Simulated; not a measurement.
# SrB6, r2SCAN: a self-consistent calculation at fixed positions

Program: an electronic-structure code (development build), plane waves with its own PAW datasets. The cell is a known structure type with other elements put in, then strained and with its atoms displaced. It was generated, and needn't be a real material.

## Input

Lengths are in Å, energies in eV and positions fractional. Keys for the starting density, mixing and convergence are left out.

```yaml
crystal:
  lattice:
    - [4.281194, 0.142393, -0.159412]
    - [0.142393, 4.037734, 0.018068]
    - [-0.159412, 0.018068, 4.294113]
  atoms:
    - { symbol: Sr, position: [0.997972, 0.001923, 0.98361] }
    - { symbol: B, position: [0.508055, 0.499872, 0.177063] }
    - { symbol: B, position: [0.538049, 0.485187, 0.799735] }
    - { symbol: B, position: [0.163053, 0.500208, 0.504329] }
    - { symbol: B, position: [0.758149, 0.492179, 0.514633] }
    - { symbol: B, position: [0.49412, 0.196788, 0.519784] }
    - { symbol: B, position: [0.501312, 0.787421, 0.510219] }
kpoints:
  mp_grid: { grid: [4, 5, 4], shift: [0.5, 0.0, 0.5] }
magnetization:
  spin_polarized: false
scf:
  occupations: { method: fermi_dirac }
  lower_state_search: "off"
hamiltonian:
  pseudopotentials: { kind: paw }
  xc: r2scan
basis:
  ecutwfc: 500
```

## Result

- Free energy: -4496.4045 eV per cell, -642.3435 eV per atom (its zero depends on the PAW datasets)
- Energy extrapolated to zero smearing: -4496.4028 eV per cell
- Valence electrons: 28
- k-points at the start of the run: 40
- Spin: not polarised

Electrons near each atom are the smooth valence density's integral over a sphere (radii in Å: Sr 1.40, B 1.15). The spheres may overlap, only waves up to 11 Å⁻¹ are summed, and the values aren't ionic charges.

| Atom | Electrons |
|---|---|
| Sr 1 | 8.07 |
| B 2 | 3.25 |
| B 3 | 3.72 |
| B 4 | 3.06 |
| B 5 | 3.91 |
| B 6 | 3.58 |
| B 7 | 3.65 |

Long-wave Fourier components of the smooth valence density, as its integral over the cell times exp(-iG·r), in electrons:

| h k l | d, Å | Re | Im |
|---|---|---|---|
| 0 0 1 | 4.285 | -0.41 | 1.46 |
| 1 0 0 | 4.265 | -0.68 | 0.95 |
| 0 1 0 | 4.031 | -0.62 | -0.31 |
| 1 0 -1 | 3.142 | 6.32 | -0.17 |
| 1 1 0 | 3.036 | 5.94 | -0.66 |
| 0 1 1 | 2.954 | 5.62 | 0.18 |
| 0 1 -1 | 2.918 | 5.12 | -0.35 |
| 1 0 1 | 2.916 | 5.00 | 0.11 |
| 1 -1 0 | 2.833 | 5.28 | -0.66 |
| 1 1 -1 | 2.530 | 5.63 | -0.16 |
| 1 -1 -1 | 2.430 | 4.87 | -0.17 |
| 1 1 1 | 2.427 | 5.42 | 0.57 |
| 1 -1 1 | 2.302 | 5.04 | 0.44 |
| 0 0 2 | 2.143 | 4.37 | -0.04 |

This state isn't known to be the ground state.
